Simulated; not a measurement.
# S4GaInCd, PBE with spin-orbit coupling: a self-consistent calculation at fixed positions

Program: an electronic-structure code (development build), plane waves with its own PAW datasets. The cell is strained, with displaced atoms. It was generated, and needn't be a real material.

## Input

Lengths are in Å, energies in eV and positions fractional. Keys for the starting density, mixing and convergence are left out.

```yaml
crystal:
  lattice:
    - [3.95367, 0.001209, 0.009436]
    - [-1.975787, 3.416462, -0.004549]
    - [0.030671, 0.000634, 12.892429]
  atoms:
    - { symbol: S, position: [0.953467, 0.042112, 0.345191] }
    - { symbol: S, position: [0.350624, 0.675337, 0.102598] }
    - { symbol: Ga, position: [0.288751, 0.658622, 0.263078] }
    - { symbol: In, position: [0.311365, 0.696448, 0.815928] }
    - { symbol: Cd, position: [0.049546, 0.020935, 0.511495] }
    - { symbol: S, position: [0.662882, 0.308506, 0.917477] }
    - { symbol: S, position: [0.383231, 0.708544, 0.623246] }
kpoints:
  mp_grid: { grid: [5, 5, 2], shift: [0.0, 0.0, 0.5] }
magnetization:
  noncollinear: true
  spin_orbit: true
scf:
  occupations: { method: fermi_dirac, width: 0.0575 }
hamiltonian:
  pseudopotentials: { kind: paw_fr }
  xc: pbe
basis:
  ecutwfc: 420
```

## Result

- Free energy: -21249.7124 eV per cell, -3035.6732 eV per atom (its zero depends on the PAW datasets)
- Energy extrapolated to zero smearing: -21249.7050 eV per cell
- Valence electrons: 70
- k-points at the start of the run: 25
- Spin: spinor wavefunctions, with every site's spin moment under 0.01 μB

Electrons near each atom are the smooth valence density's integral over a sphere (radii in Å: S 1.32, Ga 1.40, In 1.40, Cd 1.40). The spheres may overlap, only waves up to 11 Å⁻¹ are summed, and the values aren't ionic charges.

| Atom | Electrons |
|---|---|
| S 1 | 5.50 |
| S 2 | 5.24 |
| Ga 3 | 12.15 |
| In 4 | 11.40 |
| Cd 5 | 18.86 |
| S 6 | 5.16 |
| S 7 | 5.30 |

Long-wave Fourier components of the smooth valence density, as its integral over the cell times exp(-iG·r), in electrons:

| h k l | d, Å | Re | Im |
|---|---|---|---|
| 0 0 1 | 12.892 | -13.1 | -1.13 |
| 0 0 2 | 6.446 | 1.00 | 6.36 |
| 0 0 3 | 4.297 | -17.1 | 12.8 |
| 1 0 0 | 3.423 | 5.56 | -22.5 |
| 1 -1 0 | 3.421 | -0.66 | 14.8 |
| 0 1 0 | 3.417 | 6.15 | 16.1 |
| 1 0 1 | 3.312 | -20.0 | 0.07 |
| 1 -1 1 | 3.310 | -14.6 | -0.06 |
| 1 0 -1 | 3.305 | -14.8 | 6.66 |
| 1 -1 -1 | 3.304 | -23.4 | 2.70 |
| 0 1 1 | 3.303 | -16.5 | 3.25 |
| 0 1 -1 | 3.303 | -19.3 | 1.38 |
| 0 0 4 | 3.223 | 12.1 | -16.1 |
| 1 0 2 | 3.029 | 14.3 | 9.93 |

This state isn't known to be the ground state.
